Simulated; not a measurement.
# N4S4C4Eu2, r2SCAN: a self-consistent calculation at fixed positions

Program: an electronic-structure code (development build), plane waves with its own PAW datasets. The cell is strained, with displaced atoms. It was generated, and needn't be a real material.

## Input

Lengths are in Å, energies in eV and positions fractional. Keys for the starting density, mixing and convergence are left out.

```yaml
crystal:
  lattice:
    - [4.559485, 3.206748, -0.015374]
    - [4.768431, -3.516403, 0.129874]
    - [0.118893, 0.172116, -7.906557]
  atoms:
    - { symbol: "N", position: [0.722231, 0.160438, 0.448525] }
    - { symbol: "N", position: [0.838746, 0.275984, 0.055318] }
    - { symbol: "N", position: [0.280684, 0.838218, 0.552469] }
    - { symbol: "N", position: [0.168019, 0.715992, 0.946006] }
    - { symbol: S, position: [0.23888, 0.35165, 0.323724] }
    - { symbol: S, position: [0.648265, 0.758352, 0.177304] }
    - { symbol: S, position: [0.764422, 0.641765, 0.673959] }
    - { symbol: S, position: [0.349903, 0.242231, 0.825679] }
    - { symbol: C, position: [0.522208, 0.246178, 0.39952] }
    - { symbol: C, position: [0.760708, 0.477033, 0.101299] }
    - { symbol: C, position: [0.479024, 0.751311, 0.599621] }
    - { symbol: C, position: [0.242943, 0.526092, 0.897956] }
    - { symbol: Eu, position: [0.098707, 0.905084, 0.249447] }
    - { symbol: Eu, position: [0.906713, 0.098478, 0.750599] }
kpoints:
  mp_grid: { grid: [4, 3, 3], shift: [0.5, 0.0, 0.5] }
magnetization:
  spin_polarized: false
scf:
  occupations: { method: fermi_dirac, width: 0.1006 }
  lower_state_search: standard
hamiltonian:
  pseudopotentials: { kind: paw }
  xc: r2scan
basis:
  ecutwfc: 500
```

## Result

- Free energy: -23721.0084 eV per cell, -1694.3577 eV per atom (its zero depends on the PAW datasets)
- Energy extrapolated to zero smearing: -23720.8477 eV per cell
- Valence electrons: 94
- k-points at the start of the run: 18
- Spin: not polarised

Electrons near each atom are the smooth valence density's integral over a sphere (radii in Å: N 1.02, S 1.32, C 1.06, Eu 1.40). The spheres may overlap, only waves up to 11 Å⁻¹ are summed, and the values aren't ionic charges.

| Atom | Electrons |
|---|---|
| N 1 | 5.43 |
| N 2 | 5.35 |
| N 3 | 5.46 |
| N 4 | 5.48 |
| S 5 | 5.68 |
| S 6 | 5.65 |
| S 7 | 5.67 |
| S 8 | 5.65 |
| C 9 | 4.92 |
| C 10 | 4.77 |
| C 11 | 4.96 |
| C 12 | 4.98 |
| Eu 13 | 14.73 |
| Eu 14 | 14.73 |

Long-wave Fourier components of the smooth valence density, as the integral over the cell of the density times exp(-iG·r), in electrons:

| h k l | d, Å | Re | Im |
|---|---|---|---|
| 0 0 1 | 7.902 | -0.03 | -0.09 |
| 0 1 0 | 5.618 | 14.2 | -0.35 |
| 1 0 0 | 5.284 | 14.6 | -0.48 |
| 1 1 0 | 4.657 | 25.6 | -0.85 |
| 0 1 -1 | 4.652 | -15.1 | 0.32 |
| 0 1 1 | 4.509 | -1.05 | -0.45 |
| 1 0 1 | 4.469 | 1.46 | -0.01 |
| 1 0 -1 | 4.320 | 14.4 | -0.49 |
| 1 1 1 | 4.021 | 0.07 | 0.25 |
| 1 1 -1 | 4.004 | 0.09 | 0.00 |
| 0 0 2 | 3.951 | -16.3 | -0.05 |
| 1 -1 0 | 3.354 | 1.49 | 0.27 |
| 0 1 -2 | 3.284 | -26.2 | 0.23 |
| 1 0 2 | 3.221 | -2.79 | 0.09 |

This state isn't known to be the ground state. Spin polarisation was switched off, and a magnetic state may lie much lower.
